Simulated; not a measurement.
# Hg2SrBi4, revPBE: a self-consistent calculation at fixed positions

Program: an electronic-structure code (development build), plane waves with its own PAW datasets. The cell is a crystal's, with a point defect. It was generated, and needn't be a real material.

## Input

Lengths are in Å, energies in eV and positions fractional. Keys for the starting density, mixing and convergence are left out.

```yaml
crystal:
  lattice:
    - [-0.006939, 4.653257, 0.027419]
    - [4.706643, -0.006939, 0.031005]
    - [2.27156, 2.253924, -12.063333]
  atoms:
    - { symbol: Hg, position: [0.731411, 0.243077, 0.507701] }
    - { symbol: Hg, position: [0.23848, 0.767813, 0.496474] }
    - { symbol: Sr, position: [0.107961, 0.114672, 0.765913] }
    - { symbol: Bi, position: [0.329282, 0.297521, 0.344912] }
    - { symbol: Bi, position: [0.663897, 0.672922, 0.65055] }
    - { symbol: Bi, position: [0.515128, 0.005858, 0.009514] }
    - { symbol: Bi, position: [0.001898, 0.487351, 0.997923] }
kpoints:
  mp_grid: { grid: [4, 4, 2], shift: [0.0, 0.0, 0.5] }
magnetization:
  spin_polarized: false
scf:
  occupations: { method: gaussian, width: 0.0795 }
  lower_state_search: "off"
hamiltonian:
  pseudopotentials: { kind: paw }
  xc: revpbe
basis:
  ecutwfc: 420
```

## Result

- Free energy: -80827.5185 eV per cell, -11546.7884 eV per atom (its zero depends on the PAW datasets)
- Energy extrapolated to zero smearing: -80827.5155 eV per cell
- Valence electrons: 110
- k-points at the start of the run: 16
- Spin: not polarised

Electrons near each atom are the smooth valence density's integral over a sphere (radii in Å: Hg 1.40, Sr 1.40, Bi 1.40). The spheres may overlap, only waves up to 11 Å⁻¹ are summed, and the values aren't ionic charges.

| Atom | Electrons |
|---|---|
| Hg 1 | 18.61 |
| Hg 2 | 18.61 |
| Sr 3 | 7.97 |
| Bi 4 | 12.75 |
| Bi 5 | 12.94 |
| Bi 6 | 12.75 |
| Bi 7 | 12.76 |

Long-wave Fourier components of the smooth valence density, as its integral over the cell times exp(-iG·r), in electrons:

| h k l | d, Å | Re | Im |
|---|---|---|---|
| 0 0 1 | 12.091 | -25.5 | 8.90 |
| 0 0 2 | 6.046 | 43.9 | -0.79 |
| 0 1 0 | 4.631 | -0.91 | -6.52 |
| 0 1 1 | 4.608 | -8.37 | 1.11 |
| 1 0 0 | 4.579 | -6.44 | -3.44 |
| 1 0 1 | 4.559 | -5.02 | 6.01 |
| 0 1 -1 | 4.088 | 13.1 | -3.79 |
| 1 0 -1 | 4.050 | 18.9 | -4.62 |
| 0 1 2 | 4.041 | 16.8 | 4.55 |
| 0 0 3 | 4.030 | 7.86 | -5.18 |
| 1 0 2 | 4.010 | 17.9 | 8.08 |
| 0 1 -2 | 3.395 | -13.5 | 1.88 |
| 1 0 -2 | 3.373 | -18.5 | 1.53 |
| 0 1 3 | 3.351 | -14.3 | -7.04 |

This state isn't known to be the ground state.
